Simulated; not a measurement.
# SO4Zn, PBE: a self-consistent calculation at fixed positions

Program: an electronic-structure code (development build), plane waves with its own PAW datasets. The cell matches entry 1539120 of the Crystallography Open Database, at 1.010 times its volume per atom.

## Input

Lengths are in Å, energies in eV and positions fractional. Keys for the starting density, mixing and convergence are left out.

```yaml
crystal:
  lattice:
    - [0.0, 3.600044, 3.600044]
    - [3.600044, 0.0, 3.600044]
    - [3.600044, 3.600044, 0.0]
  atoms:
    - { symbol: S, position: [0.0, 0.0, 0.0] }
    - { symbol: O, position: [0.88, 0.88, 0.88] }
    - { symbol: O, position: [0.88, 0.88, 0.36] }
    - { symbol: O, position: [0.36, 0.88, 0.88] }
    - { symbol: O, position: [0.88, 0.36, 0.88] }
    - { symbol: Zn, position: [0.75, 0.75, 0.75] }
kpoints:
  mp_grid: { grid: [4, 4, 4], shift: [0.0, 0.0, 0.0] }
magnetization:
  spin_polarized: false
scf:
  occupations: { method: cold, width: 0.1023 }
  lower_state_search: "off"
hamiltonian:
  pseudopotentials: { kind: paw }
  xc: pbe
basis:
  ecutwfc: 420
```

## Result

- Free energy: -6484.6353 eV per cell, -1080.7726 eV per atom (its zero depends on the PAW datasets)
- Energy extrapolated to zero smearing: -6484.6353 eV per cell
- Valence electrons: 42
- k-points at the start of the run: 8
- Spin: not polarised

Electrons near each atom are the smooth valence density's integral over a sphere (radii in Å: S 1.32, O 0.95, Zn 1.40). The spheres may overlap, only waves up to 11 Å⁻¹ are summed, and the values aren't ionic charges.

| Atom | Electrons |
|---|---|
| S 1 | 9.79 |
| O 2 | 6.11 |
| O 3 | 6.11 |
| O 4 | 6.11 |
| O 5 | 6.11 |
| Zn 6 | 15.35 |

Long-wave Fourier components of the smooth valence density, as its integral over the cell times exp(-iG·r), in electrons:

| h k l | d, Å | Re | Im |
|---|---|---|---|
| 0 0 1 | 4.157 | 11.5 | 16.3 |
| 0 1 0 | 4.157 | 11.5 | 16.3 |
| 1 0 0 | 4.157 | 11.5 | 16.3 |
| 1 1 1 | 4.157 | 11.5 | -16.3 |
| 0 1 1 | 3.600 | -4.93 | 0.00 |
| 1 0 1 | 3.600 | -4.93 | 0.00 |
| 1 1 0 | 3.600 | -4.93 | 0.00 |
| 0 1 -1 | 2.546 | 9.21 | 0.00 |
| 1 0 -1 | 2.546 | 9.21 | 0.00 |
| 1 1 2 | 2.546 | 9.21 | 0.00 |
| 1 2 1 | 2.546 | 9.21 | 0.00 |
| 1 -1 0 | 2.546 | 9.21 | 0.00 |
| 2 1 1 | 2.546 | 9.21 | 0.00 |
| 0 1 2 | 2.171 | -3.59 | -1.92 |

This state isn't known to be the ground state.
